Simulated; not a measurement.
# Ta2Sc3S8Na, PBE: a self-consistent calculation at fixed positions

Program: an electronic-structure code (development build), plane waves with its own PAW datasets. The cell is a known structure type with other elements put in, at an estimated volume. It was generated, and needn't be a real material.

## Input

Lengths are in Å, energies in eV and positions fractional. Keys for the starting density, mixing and convergence are left out.

```yaml
crystal:
  lattice:
    - [3.789963, 6.564408, 0.0]
    - [-3.789963, 6.564408, 0.0]
    - [0.0, 0.0, 6.071132]
  atoms:
    - { symbol: Ta, position: [0.66667, 0.66666, 0.39747] }
    - { symbol: Ta, position: [0.33333, 0.33334, 0.60253] }
    - { symbol: Sc, position: [0.5, 0.5, 0.0] }
    - { symbol: Sc, position: [0.0, 0.5, 0.0] }
    - { symbol: Sc, position: [0.5, 0.0, 0.0] }
    - { symbol: S, position: [0.66667, 0.66666, 0.76784] }
    - { symbol: S, position: [0.33333, 0.33334, 0.23216] }
    - { symbol: S, position: [0.3558, 0.8221, 0.23651] }
    - { symbol: S, position: [0.8221, 0.3558, 0.23651] }
    - { symbol: S, position: [0.8221, 0.8221, 0.23651] }
    - { symbol: S, position: [0.1779, 0.1779, 0.76349] }
    - { symbol: S, position: [0.1779, 0.6442, 0.76349] }
    - { symbol: S, position: [0.6442, 0.1779, 0.76349] }
    - { symbol: Na, position: [0.0, 0.0, 0.5] }
kpoints:
  mp_grid: { grid: [3, 3, 3], shift: [0.0, 0.0, 0.0] }
magnetization:
  spin_polarized: false
scf:
  occupations: { method: fermi_dirac }
  lower_state_search: "off"
hamiltonian:
  pseudopotentials: { kind: paw }
  xc: pbe
basis:
  ecutwfc: 420
```

## Result

- Free energy: -34993.3295 eV per cell, -2499.5235 eV per atom (its zero depends on the PAW datasets)
- Energy extrapolated to zero smearing: -34993.1760 eV per cell
- Valence electrons: 116
- k-points at the start of the run: 7
- Spin: not polarised

Electrons near each atom are the smooth valence density's integral over a sphere (radii in Å: Ta 1.40, Sc 1.40, S 1.32, Na 1.40). The spheres may overlap, only waves up to 11 Å⁻¹ are summed, and the values aren't ionic charges.

| Atom | Electrons |
|---|---|
| Ta 1 | 11.70 |
| Ta 2 | 11.70 |
| Sc 3 | 9.71 |
| Sc 4 | 9.71 |
| Sc 5 | 9.71 |
| S 6 | 5.62 |
| S 7 | 5.62 |
| S 8 | 5.54 |
| S 9 | 5.54 |
| S 10 | 5.54 |
| S 11 | 5.54 |
| S 12 | 5.54 |
| S 13 | 5.54 |
| Na 14 | 8.29 |

Long-wave Fourier components of the smooth valence density, as its integral over the cell times exp(-iG·r), in electrons:

| h k l | d, Å | Re | Im |
|---|---|---|---|
| 0 1 0 | 6.564 | -14.7 | 0.00 |
| 1 1 0 | 6.564 | -14.7 | 0.00 |
| 1 0 0 | 6.564 | -14.7 | 0.00 |
| 0 0 1 | 6.071 | 6.35 | 0.00 |
| 0 1 1 | 4.457 | 2.27 | 0.00 |
| 0 1 -1 | 4.457 | -19.6 | 0.00 |
| 1 1 1 | 4.457 | -19.6 | 0.00 |
| 1 1 -1 | 4.457 | 2.27 | 0.00 |
| 1 0 1 | 4.457 | 2.27 | 0.00 |
| 1 0 -1 | 4.457 | -19.6 | 0.00 |
| 1 2 0 | 3.790 | 16.4 | 0.00 |
| 1 -1 0 | 3.790 | 16.4 | 0.00 |
| 2 1 0 | 3.790 | 16.4 | 0.00 |
| 0 2 0 | 3.282 | 7.82 | 0.00 |

This state isn't known to be the ground state.
